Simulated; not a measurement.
# C2Cl6F6Si2O, PBE: a self-consistent calculation at fixed positions

Program: an electronic-structure code (development build), plane waves with its own PAW datasets. The cell is a crystal's, with a point defect. It was generated, and needn't be a real material.

## Input

Lengths are in Å, energies in eV and positions fractional. Keys for the starting density, mixing and convergence are left out.

```yaml
crystal:
  lattice:
    - [5.915173, 4.7572, -0.01109]
    - [5.92111, -4.764567, 0.000678]
    - [0.305941, 0.007614, -6.307109]
  atoms:
    - { symbol: C, position: [0.360632, 0.345188, 0.235441] }
    - { symbol: C, position: [0.652638, 0.646932, 0.766783] }
    - { symbol: Cl, position: [0.305361, 0.956826, 0.185505] }
    - { symbol: Cl, position: [0.069288, 0.698827, 0.800481] }
    - { symbol: Cl, position: [0.71117, 0.071497, 0.793073] }
    - { symbol: Cl, position: [0.943327, 0.302497, 0.201928] }
    - { symbol: F, position: [0.358683, 0.360612, 0.0325] }
    - { symbol: F, position: [0.635806, 0.614425, 0.968111] }
    - { symbol: Cl, position: [0.171591, 0.15712, 0.625638] }
    - { symbol: Cl, position: [0.840045, 0.822334, 0.360259] }
    - { symbol: Si, position: [0.19302, 0.198208, 0.318248] }
    - { symbol: Si, position: [0.814659, 0.812142, 0.68754] }
    - { symbol: F, position: [0.518267, 0.287285, 0.299173] }
    - { symbol: F, position: [0.704335, 0.477776, 0.671813] }
    - { symbol: F, position: [0.458267, 0.709271, 0.684565] }
    - { symbol: F, position: [0.295791, 0.51585, 0.319314] }
    - { symbol: O, position: [0.593522, 0.490843, 0.382227] }
kpoints:
  mp_grid: { grid: [3, 3, 3], shift: [0.0, 0.0, 0.0] }
magnetization:
  spin_polarized: false
scf:
  occupations: { method: fermi_dirac }
  lower_state_search: "off"
hamiltonian:
  pseudopotentials: { kind: paw }
  xc: pbe
basis:
  ecutwfc: 420
```

## Result

- Free energy: -13664.7915 eV per cell, -803.8113 eV per atom (its zero depends on the PAW datasets)
- Energy extrapolated to zero smearing: -13664.6500 eV per cell
- Valence electrons: 106
- k-points at the start of the run: 14
- Spin: not polarised

Electrons near each atom are the smooth valence density's integral over a sphere (radii in Å: C 1.06, Cl 1.28, F 0.96, Si 1.40, O 0.95). The spheres may overlap, only waves up to 11 Å⁻¹ are summed, and the values aren't ionic charges.

| Atom | Electrons |
|---|---|
| C 1 | 6.07 |
| C 2 | 5.00 |
| Cl 3 | 6.29 |
| Cl 4 | 6.24 |
| Cl 5 | 6.24 |
| Cl 6 | 6.27 |
| F 7 | 6.93 |
| F 8 | 6.88 |
| Cl 9 | 6.34 |
| Cl 10 | 6.26 |
| Si 11 | 4.57 |
| Si 12 | 4.10 |
| F 13 | 6.94 |
| F 14 | 6.76 |
| F 15 | 6.66 |
| F 16 | 6.79 |
| O 17 | 5.21 |

Long-wave Fourier components of the smooth valence density, as its integral over the cell times exp(-iG·r), in electrons:

| h k l | d, Å | Re | Im |
|---|---|---|---|
| 0 1 0 | 7.420 | -19.7 | -2.06 |
| 1 0 0 | 7.411 | -18.1 | 1.56 |
| 0 0 1 | 6.307 | -3.95 | -4.34 |
| 1 1 0 | 5.911 | 4.06 | -2.56 |
| 1 0 1 | 4.883 | -17.4 | 1.09 |
| 0 1 1 | 4.876 | -20.2 | 3.09 |
| 1 -1 0 | 4.761 | 26.8 | -5.18 |
| 0 1 -1 | 4.738 | 19.6 | -4.52 |
| 1 0 -1 | 4.727 | 14.5 | -5.74 |
| 1 1 1 | 4.423 | 7.69 | 2.56 |
| 1 1 -1 | 4.210 | -15.6 | 1.84 |
| 1 -1 1 | 3.804 | -5.71 | -3.31 |
| 1 -1 -1 | 3.795 | -0.02 | 5.65 |
| 0 2 0 | 3.710 | -3.26 | -0.99 |

This state isn't known to be the ground state.
